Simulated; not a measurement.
# I6Y2, a composed functional: a self-consistent calculation at fixed positions

Program: an electronic-structure code (development build), plane waves with its own PAW datasets. The cell is strained, with displaced atoms. It was generated, and needn't be a real material.

## Input

Lengths are in Å, energies in eV and positions fractional. Keys for the starting density, mixing and convergence are left out.

```yaml
crystal:
  lattice:
    - [7.339203, 0.027436, 0.015801]
    - [-3.645841, 6.514672, -0.049319]
    - [-3.646991, 2.117949, 7.001294]
  atoms:
    - { symbol: I, position: [0.055238, 0.648763, 0.209755] }
    - { symbol: I, position: [0.384366, 0.248639, 0.256007] }
    - { symbol: I, position: [0.716163, 0.900509, 0.248684] }
    - { symbol: I, position: [0.953569, 0.429265, 0.771118] }
    - { symbol: I, position: [0.537595, 0.736823, 0.752542] }
    - { symbol: I, position: [0.221402, 0.057253, 0.755534] }
    - { symbol: "Y", position: [0.155578, 0.837528, 0.475815] }
    - { symbol: "Y", position: [0.877937, 0.215559, 0.509485] }
kpoints:
  mp_grid: { grid: [2, 2, 2], shift: [0, 0, 0] }
magnetization:
  spin_polarized: false
scf:
  occupations: { method: fermi_dirac }
hamiltonian:
  pseudopotentials: { kind: paw }
  xc: { preset: r2scan0, exx: 0.181 }
basis:
  ecutwfc: 500
```

## Result

The hybrid ran on the mesh above. Its free energy and density were then corrected to a 3×3×3 mesh, by adding the change that an r2SCAN run showed between the two meshes.

- Free energy: -52899.9872 eV per cell, -6612.4984 eV per atom (its zero depends on the PAW datasets)
- Valence electrons: 124
- k-points at the start of the run: 8
- Spin: not polarised

Electrons near each atom are the smooth valence density's integral over a sphere (radii in Å: I 1.40, Y 1.40). The spheres may overlap, only waves up to 11 Å⁻¹ are summed, and the values aren't ionic charges.

| Atom | Electrons |
|---|---|
| I 1 | 15.19 |
| I 2 | 15.15 |
| I 3 | 15.12 |
| I 4 | 15.16 |
| I 5 | 15.14 |
| I 6 | 15.17 |
| Y 7 | 8.81 |
| Y 8 | 8.63 |

Long-wave Fourier components of the smooth valence density, as the integral over the cell of the density times exp(-iG·r), in electrons:

| h k l | d, Å | Re | Im |
|---|---|---|---|
| 0 0 1 | 7.022 | -11.9 | -0.46 |
| 0 1 0 | 6.258 | 9.06 | 8.01 |
| 1 0 0 | 6.135 | 13.0 | -8.41 |
| 1 -1 -1 | 6.087 | 13.7 | 4.82 |
| 0 1 1 | 5.518 | -5.63 | -1.05 |
| 1 0 -1 | 5.487 | -9.99 | -2.06 |
| 1 -1 0 | 5.480 | -6.58 | -2.59 |
| 0 1 -1 | 4.125 | -11.1 | 7.31 |
| 1 0 1 | 4.066 | 0.61 | 2.69 |
| 1 -1 -2 | 4.041 | -8.63 | -1.72 |
| 1 1 0 | 3.756 | -21.4 | -6.54 |
| 1 -2 -1 | 3.731 | -30.2 | -6.46 |
| 2 -1 -1 | 3.670 | -12.5 | -10.3 |
| 1 -1 1 | 3.532 | -6.57 | -5.16 |

This state isn't known to be the ground state.
